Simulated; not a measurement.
# ZrS, PBE: a self-consistent calculation at fixed positions

Program: an electronic-structure code (development build), plane waves with its own PAW datasets. The cell matches entry 9008781 of the Crystallography Open Database, at 1.016 times its volume per atom.

## Input

Lengths are in Å, energies in eV and positions fractional. Keys for the starting density, mixing and convergence are left out.

```yaml
crystal:
  lattice:
    - [0.0, 2.639052, 2.639052]
    - [2.639052, 0.0, 2.639052]
    - [2.639052, 2.639052, 0.0]
  atoms:
    - { symbol: Zr, position: [0.0, 0.0, 0.0] }
    - { symbol: S, position: [0.5, 0.5, 0.5] }
kpoints:
  mp_grid: { grid: [6, 6, 6], shift: [0.0, 0.0, 0.0] }
magnetization:
  spin_polarized: false
scf:
  occupations: { method: gaussian, width: 0.015 }
  lower_state_search: "off"
hamiltonian:
  pseudopotentials: { kind: paw }
  xc: pbe
basis:
  ecutwfc: 420
```

## Result

- Free energy: -5088.6263 eV per cell, -2544.3132 eV per atom (its zero depends on the PAW datasets)
- Energy extrapolated to zero smearing: -5088.6258 eV per cell
- Valence electrons: 18
- k-points at the start of the run: 16
- Spin: not polarised

Electrons near each atom are the smooth valence density's integral over a sphere (radii in Å: Zr 1.40, S 1.32). The spheres may overlap, only waves up to 11 Å⁻¹ are summed, and the values aren't ionic charges.

| Atom | Electrons |
|---|---|
| Zr 1 | 10.08 |
| S 2 | 5.62 |

Long-wave Fourier components of the smooth valence density, as its integral over the cell times exp(-iG·r), in electrons:

| h k l | d, Å | Re | Im |
|---|---|---|---|
| 0 0 1 | 3.047 | 3.31 | 0.00 |
| 0 1 0 | 3.047 | 3.31 | 0.00 |
| 1 0 0 | 3.047 | 3.31 | 0.00 |
| 1 1 1 | 3.047 | 3.31 | 0.00 |
| 0 1 1 | 2.639 | 7.02 | 0.00 |
| 1 0 1 | 2.639 | 7.02 | 0.00 |
| 1 1 0 | 2.639 | 7.02 | 0.00 |
| 0 1 -1 | 1.866 | 3.29 | 0.00 |
| 1 0 -1 | 1.866 | 3.29 | 0.00 |
| 1 1 2 | 1.866 | 3.29 | 0.00 |
| 1 2 1 | 1.866 | 3.29 | 0.00 |
| 1 -1 0 | 1.866 | 3.29 | 0.00 |
| 2 1 1 | 1.866 | 3.29 | 0.00 |
| 1 1 -1 | 1.591 | 1.69 | 0.00 |

This state isn't known to be the ground state.
